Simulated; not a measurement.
# Au3RbSe2, a composed functional: a self-consistent calculation at fixed positions

Program: an electronic-structure code (development build), plane waves with its own PAW datasets. The cell is strained, with displaced atoms. It was generated, and needn't be a real material.

## Input

Lengths are in Å, energies in eV and positions fractional. Keys for the starting density, mixing and convergence are left out.

```yaml
crystal:
  lattice:
    - [5.960241, -0.003407, -0.036781]
    - [-2.983071, 5.157625, 0.026482]
    - [-0.031438, 0.007986, 5.074754]
  atoms:
    - { symbol: Au, position: [0.496614, 0.007591, 0.010271] }
    - { symbol: Au, position: [0.995423, 0.503637, 0.001819] }
    - { symbol: Au, position: [0.511395, 0.521552, 0.003508] }
    - { symbol: Rb, position: [0.000749, 0.00096, 0.494694] }
    - { symbol: Se, position: [0.67672, 0.336574, 0.32463] }
    - { symbol: Se, position: [0.337566, 0.667653, 0.667332] }
kpoints:
  mp_grid: { grid: [4, 4, 4], shift: [0.5, 0.0, 0.0] }
magnetization:
  spin_polarized: false
scf:
  occupations: { method: fermi_dirac }
  lower_state_search: "off"
hamiltonian:
  pseudopotentials: { kind: paw }
  xc:
    exchange: { pbe: { weight: 1.0, kappa: 0.684, mu: 0.2406 } }
    correlation: pbe
basis:
  ecutwfc: 420
```

## Result

- Free energy: -53765.0062 eV per cell, -8960.8344 eV per atom (its zero depends on the PAW datasets)
- Energy extrapolated to zero smearing: -53765.0061 eV per cell
- Valence electrons: 98
- k-points at the start of the run: 32
- Spin: not polarised

Electrons near each atom are the smooth valence density's integral over a sphere (radii in Å: Au 1.40, Rb 1.40, Se 1.40). The spheres may overlap, only waves up to 11 Å⁻¹ are summed, and the values aren't ionic charges.

| Atom | Electrons |
|---|---|
| Au 1 | 17.99 |
| Au 2 | 17.99 |
| Au 3 | 17.99 |
| Rb 4 | 7.44 |
| Se 5 | 15.43 |
| Se 6 | 15.29 |

Long-wave Fourier components of the smooth valence density, as the integral over the cell of the density times exp(-iG·r), in electrons:

| h k l | d, Å | Re | Im |
|---|---|---|---|
| 1 -1 0 | 5.162 | -23.5 | -0.44 |
| 1 0 0 | 5.157 | -22.7 | 1.82 |
| 0 1 0 | 5.156 | -23.2 | 1.91 |
| 0 0 1 | 5.074 | 27.9 | -2.09 |
| 1 -1 -1 | 3.641 | 5.58 | -2.73 |
| 1 0 -1 | 3.634 | -31.6 | 1.18 |
| 0 1 1 | 3.622 | -31.0 | 0.76 |
| 0 1 -1 | 3.611 | 5.60 | 1.18 |
| 1 0 1 | 3.601 | 5.62 | 1.46 |
| 1 -1 1 | 3.597 | -30.8 | -0.14 |
| 2 -1 0 | 2.980 | 13.9 | -1.46 |
| 1 -2 0 | 2.979 | 14.3 | -3.17 |
| 1 1 0 | 2.976 | 13.7 | -3.45 |
| 2 -1 -1 | 2.584 | -22.3 | 1.48 |

This state isn't known to be the ground state.
